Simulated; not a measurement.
# Au3In3Yb3, PBE: a self-consistent calculation at fixed positions

Program: an electronic-structure code (development build), plane waves with its own PAW datasets. The cell is a slab in vacuum. It was generated, and needn't be a real material.

## Input

Lengths are in Å, energies in eV and positions fractional. Keys for the starting density, mixing and convergence are left out.

```yaml
crystal:
  lattice:
    - [7.773426, 0.0, 0.0]
    - [-4.08827, 7.580006, 0.0]
    - [0.0, 0.0, 12.02606]
  atoms:
    - { symbol: Au, position: [0.367764, 0.698961, 0.054256] }
    - { symbol: Au, position: [0.76155, 0.503015, 0.158428] }
    - { symbol: Au, position: [0.039087, 0.067897, 0.092351] }
    - { symbol: In, position: [0.755167, 0.774653, 0.039802] }
    - { symbol: In, position: [0.099095, 0.443038, 0.187436] }
    - { symbol: In, position: [0.396665, 0.234134, 0.236842] }
    - { symbol: Yb, position: [0.558943, 0.667445, 0.255751] }
    - { symbol: Yb, position: [0.093109, 0.783169, 0.20735] }
    - { symbol: Yb, position: [0.630529, 0.092895, 0.084625] }
kpoints:
  mp_grid: { grid: [3, 3, 1], shift: [0.0, 0.0, 0.0] }
magnetization:
  spin_polarized: false
scf:
  occupations: { method: fermi_dirac }
  lower_state_search: "off"
hamiltonian:
  pseudopotentials: { kind: paw }
  xc: pbe
basis:
  ecutwfc: 420
```

## Result

- Free energy: -97625.5915 eV per cell, -10847.2879 eV per atom (its zero depends on the PAW datasets)
- Energy extrapolated to zero smearing: -97625.4136 eV per cell
- Valence electrons: 168
- k-points at the start of the run: 5
- Spin: not polarised

Electrons near each atom are the smooth valence density's integral over a sphere (radii in Å: Au 1.40, In 1.40, Yb 1.40). The spheres may overlap, only waves up to 11 Å⁻¹ are summed, and the values aren't ionic charges.

| Atom | Electrons |
|---|---|
| Au 1 | 17.85 |
| Au 2 | 17.95 |
| Au 3 | 17.82 |
| In 4 | 11.60 |
| In 5 | 11.44 |
| In 6 | 11.38 |
| Yb 7 | 22.07 |
| Yb 8 | 22.10 |
| Yb 9 | 21.94 |

Long-wave Fourier components of the smooth valence density, as its integral over the cell times exp(-iG·r), in electrons:

| h k l | d, Å | Re | Im |
|---|---|---|---|
| 0 0 1 | 12.026 | 86.1 | -116 |
| 0 1 0 | 7.580 | -3.14 | 34.2 |
| 1 -1 0 | 6.991 | 6.43 | 0.62 |
| 1 0 0 | 6.842 | -9.99 | 9.72 |
| 0 1 1 | 6.412 | 36.0 | 25.9 |
| 0 1 -1 | 6.412 | -9.24 | -0.26 |
| 1 -1 1 | 6.044 | -17.2 | 3.09 |
| 1 -1 -1 | 6.044 | 5.32 | 16.6 |
| 0 0 2 | 6.013 | -25.6 | -84.4 |
| 1 0 1 | 5.947 | 1.62 | 16.0 |
| 1 0 -1 | 5.947 | -2.42 | 7.31 |
| 0 1 2 | 4.711 | 33.4 | -17.0 |
| 0 1 -2 | 4.711 | 26.0 | -2.15 |
| 1 -1 2 | 4.559 | -14.6 | 38.4 |

This state isn't known to be the ground state.
